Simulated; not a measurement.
# La2F2O2, PBEsol: a self-consistent calculation at fixed positions

Program: an electronic-structure code (development build), plane waves with its own PAW datasets. The cell is a known structure type with other elements put in, at an estimated volume. It was generated, and needn't be a real material.

## Input

Lengths are in Å, energies in eV and positions fractional. Keys for the starting density, mixing and convergence are left out.

```yaml
crystal:
  lattice:
    - [3.92966, 0.0, 0.0]
    - [-1.96483, 3.403187, 0.0]
    - [-1.96483, 1.134396, 6.516664]
  atoms:
    - { symbol: La, position: [0.2412, 0.7588, 0.7236] }
    - { symbol: La, position: [0.7588, 0.2412, 0.2764] }
    - { symbol: F, position: [0.372, 0.628, 0.116] }
    - { symbol: F, position: [0.628, 0.372, 0.884] }
    - { symbol: O, position: [0.117, 0.883, 0.351] }
    - { symbol: O, position: [0.883, 0.117, 0.649] }
kpoints:
  mp_grid: { grid: [5, 5, 3], shift: [0.0, 0.0, 0.5] }
magnetization:
  spin_polarized: false
scf:
  occupations: { method: fermi_dirac }
  lower_state_search: "off"
hamiltonian:
  pseudopotentials: { kind: paw }
  xc: pbesol
basis:
  ecutwfc: 420
```

## Result

- Free energy: -15057.3916 eV per cell, -2509.5653 eV per atom (its zero depends on the PAW datasets)
- Energy extrapolated to zero smearing: -15057.3916 eV per cell
- Valence electrons: 48
- k-points at the start of the run: 24
- Spin: not polarised

Electrons near each atom are the smooth valence density's integral over a sphere (radii in Å: La 1.40, F 0.96, O 0.95). The spheres may overlap, only waves up to 11 Å⁻¹ are summed, and the values aren't ionic charges.

| Atom | Electrons |
|---|---|
| La 1 | 8.37 |
| La 2 | 8.37 |
| F 3 | 6.73 |
| F 4 | 6.73 |
| O 5 | 5.73 |
| O 6 | 5.73 |

Long-wave Fourier components of the smooth valence density, as its integral over the cell times exp(-iG·r), in electrons:

| h k l | d, Å | Re | Im |
|---|---|---|---|
| 0 0 1 | 6.517 | 0.33 | 0.00 |
| 0 1 0 | 3.353 | -0.22 | 0.00 |
| 1 0 0 | 3.353 | -0.22 | 0.00 |
| 1 -1 -1 | 3.353 | -0.22 | 0.00 |
| 0 0 2 | 3.258 | -10.4 | 0.00 |
| 0 1 1 | 3.214 | -8.59 | 0.00 |
| 1 0 -1 | 3.214 | -8.59 | 0.00 |
| 1 -1 0 | 3.214 | -8.59 | 0.00 |
| 0 1 -1 | 2.793 | -12.1 | 0.00 |
| 1 0 1 | 2.793 | -12.1 | 0.00 |
| 1 -1 -2 | 2.793 | -12.1 | 0.00 |
| 0 1 2 | 2.567 | 1.09 | 0.00 |
| 1 0 -2 | 2.567 | 1.09 | 0.00 |
| 1 -1 1 | 2.567 | 1.09 | 0.00 |

This state isn't known to be the ground state.
